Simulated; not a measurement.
# PtMnSb, r2SCAN0: a self-consistent calculation at fixed positions

Program: an electronic-structure code (development build), plane waves with its own PAW datasets. The cell matches entry 1538786 of the Crystallography Open Database, at 1.006 times its volume per atom.

## Input

Lengths are in Å, energies in eV and positions fractional. Keys for the starting density, mixing and convergence are left out.

```yaml
crystal:
  lattice:
    - [0.0, 3.106015, 3.106015]
    - [3.106015, 0.0, 3.106015]
    - [3.106015, 3.106015, 0.0]
  atoms:
    - { symbol: Pt, position: [0.25, 0.25, 0.25] }
    - { symbol: Mn, position: [0.0, 0.0, 0.0], spin: 4.5 }
    - { symbol: Sb, position: [0.5, 0.5, 0.5] }
kpoints:
  mp_grid: { grid: [3, 3, 3], shift: [0, 0, 0] }
magnetization:
  spin_polarized: true
scf:
  occupations: { method: fermi_dirac }
  lower_state_search: full
hamiltonian:
  pseudopotentials: { kind: paw }
  xc: r2scan0
basis:
  ecutwfc: 500
```

## Result

The hybrid ran on the mesh above. Its free energy and density were then corrected to a 5×5×5 mesh, by adding the change that an r2SCAN run showed between the two meshes.

- Free energy: -22937.4312 eV per cell, -7645.8104 eV per atom (its zero depends on the PAW datasets)
- Valence electrons: 48
- Spin: collinear
- Total spin moment of the cell: about 4.5 μB

Electrons near each atom are the smooth valence density's integral over a sphere (radii in Å: Pt 1.40, Mn 1.40, Sb 1.40). The spheres may overlap, only waves up to 11 Å⁻¹ are summed, and the values aren't ionic charges. The spin moments are the program's own, from other spheres that don't overlap.

| Atom | Electrons | Spin moment, μB |
|---|---|---|
| Pt 1 | 17.29 | 0.12 |
| Mn 2 | 14.04 | 4.42 |
| Sb 3 | 13.22 | -0.05 |

Long-wave Fourier components of the smooth valence density, as its integral over the cell times exp(-iG·r), in electrons:

| h k l | d, Å | Re | Im |
|---|---|---|---|
| 0 0 1 | 3.587 | 1.23 | -12.6 |
| 0 1 0 | 3.587 | 1.24 | -12.6 |
| 1 0 0 | 3.587 | 1.24 | -12.6 |
| 1 1 1 | 3.587 | 1.24 | 12.6 |
| 0 1 1 | 3.106 | 8.36 | -0.01 |
| 1 0 1 | 3.106 | 8.36 | -0.01 |
| 1 1 0 | 3.106 | 8.36 | 0.01 |
| 0 1 -1 | 2.196 | 22.2 | 0.00 |
| 1 0 -1 | 2.196 | 22.2 | 0.00 |
| 1 1 2 | 2.196 | 22.2 | 0.00 |
| 1 2 1 | 2.196 | 22.1 | 0.00 |
| 1 -1 0 | 2.196 | 22.1 | 0.00 |
| 2 1 1 | 2.196 | 22.1 | 0.00 |
| 1 1 -1 | 1.873 | 1.67 | -5.54 |

This state isn't known to be the ground state.
